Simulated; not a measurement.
# Pt2U2Ge2, PBE: a self-consistent calculation at fixed positions

Program: an electronic-structure code (development build), plane waves with its own PAW datasets. The cell matches entry 1525907 of the Crystallography Open Database, at 1.000 times its volume per atom.

## Input

Lengths are in Å, energies in eV and positions fractional. Keys for the starting density, mixing and convergence are left out.

```yaml
crystal:
  lattice:
    - [-2.159961, 3.584936, 3.749933]
    - [4.319923, 0.0, 0.0]
    - [2.159961, 3.584936, -3.749933]
  atoms:
    - { symbol: Pt, position: [0.0357, 0.314, 0.4077] }
    - { symbol: Pt, position: [0.5923, 0.314, 0.9643] }
    - { symbol: U, position: [0.186, 0.686, 0.814] }
    - { symbol: U, position: [0.625, 0.625, 0.375] }
    - { symbol: Ge, position: [0.19, 0.984, 0.222] }
    - { symbol: Ge, position: [0.778, 0.984, 0.81] }
kpoints:
  mp_grid: { grid: [4, 5, 4], shift: [0.5, 0.0, 0.5] }
magnetization:
  spin_polarized: false
scf:
  occupations: { method: fermi_dirac }
  lower_state_search: "off"
hamiltonian:
  pseudopotentials: { kind: paw }
  xc: pbe
basis:
  ecutwfc: 420
```

## Result

- Free energy: -61820.4816 eV per cell, -10303.4136 eV per atom (its zero depends on the PAW datasets)
- Energy extrapolated to zero smearing: -61820.2144 eV per cell
- Valence electrons: 92
- k-points at the start of the run: 26
- Spin: not polarised

Electrons near each atom are the smooth valence density's integral over a sphere (radii in Å: Pt 1.40, U 1.40, Ge 1.40). The spheres may overlap, only waves up to 11 Å⁻¹ are summed, and the values aren't ionic charges.

| Atom | Electrons |
|---|---|
| Pt 1 | 17.21 |
| Pt 2 | 17.21 |
| U 3 | 10.90 |
| U 4 | 10.88 |
| Ge 5 | 13.31 |
| Ge 6 | 13.31 |

Long-wave Fourier components of the smooth valence density, as the integral over the cell of the density times exp(-iG·r), in electrons:

| h k l | d, Å | Re | Im |
|---|---|---|---|
| 0 0 1 | 5.183 | 5.51 | -3.43 |
| 1 0 0 | 5.183 | 5.51 | 3.43 |
| 1 0 -1 | 3.750 | -1.84 | 10.1 |
| 1 -1 -1 | 3.743 | 3.32 | -9.49 |
| 0 1 0 | 3.743 | 3.32 | -9.49 |
| 0 1 1 | 3.700 | 1.33 | 0.00 |
| 1 -1 0 | 3.700 | 1.33 | 0.00 |
| 1 0 1 | 3.585 | -27.4 | 0.00 |
| 1 -1 -2 | 2.634 | 9.99 | -2.62 |
| 2 -1 -1 | 2.634 | 9.99 | -2.62 |
| 0 1 -1 | 2.634 | 9.98 | -2.62 |
| 1 1 0 | 2.634 | 9.98 | -2.62 |
| 0 0 2 | 2.591 | -5.46 | 22.6 |
| 2 0 0 | 2.591 | -5.46 | -22.6 |

This state isn't known to be the ground state.
